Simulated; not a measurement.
# Ir, a composed functional: a self-consistent calculation at fixed positions

Program: an electronic-structure code (development build), plane waves with its own PAW datasets. The system is an isolated atom, molecule or cluster in a periodic box.

## Input

Lengths are in Å, energies in eV and positions fractional. Keys for the starting density, mixing and convergence are left out.

```yaml
crystal:
  lattice:
    - [8.989805, 0.0, 0.0]
    - [0.0, 11.185588, 0.0]
    - [0.0, 0.0, 11.122152]
  atoms:
    - { symbol: Ir, position: [0.884861, 0.658153, 0.275844] }
kpoints:
  mp_grid: { grid: [1, 1, 1], shift: [0.0, 0.0, 0.0] }
magnetization:
  spin_polarized: false
scf:
  occupations: { method: cold, width: 0.019 }
  lower_state_search: "off"
hamiltonian:
  pseudopotentials: { kind: paw }
  xc: { exchange: { slater: 0.26, rpw86: 0.74 }, correlation: pbe }
basis:
  ecutwfc: 420
```

## Result

- Free energy: -11889.0068 eV per cell, -11889.0068 eV per atom (its zero depends on the PAW datasets)
- Energy extrapolated to zero smearing: -11889.0003 eV per cell
- Valence electrons: 17
- k-points at the start of the run: 1
- Spin: not polarised

Electrons near each atom are the smooth valence density's integral over a sphere (radii in Å: Ir 1.40). The spheres may overlap, only waves up to 11 Å⁻¹ are summed, and the values aren't ionic charges.

| Atom | Electrons |
|---|---|
| Ir 1 | 15.25 |

Long-wave Fourier components of the smooth valence density, as its integral over the cell times exp(-iG·r), in electrons:

| h k l | d, Å | Re | Im |
|---|---|---|---|
| 0 1 0 | 11.186 | -8.86 | 13.6 |
| 0 0 1 | 11.122 | -2.63 | -16.0 |
| 1 0 0 | 8.990 | 11.9 | 10.5 |
| 0 1 1 | 7.887 | 14.2 | 6.26 |
| 0 1 -1 | 7.887 | -11.5 | -10.5 |
| 1 1 0 | 7.007 | -14.6 | 4.05 |
| 1 -1 0 | 7.007 | 2.21 | -15.0 |
| 1 0 1 | 6.992 | 8.08 | -12.8 |
| 1 0 -1 | 6.992 | -11.8 | 9.60 |
| 1 1 1 | 5.929 | 6.10 | 13.2 |
| 1 1 -1 | 5.929 | -1.57 | -14.5 |
| 1 -1 1 | 5.929 | -14.5 | 0.23 |
| 1 -1 -1 | 5.929 | 13.9 | 4.42 |
| 0 2 0 | 5.593 | -5.78 | -13.1 |

This state isn't known to be the ground state.
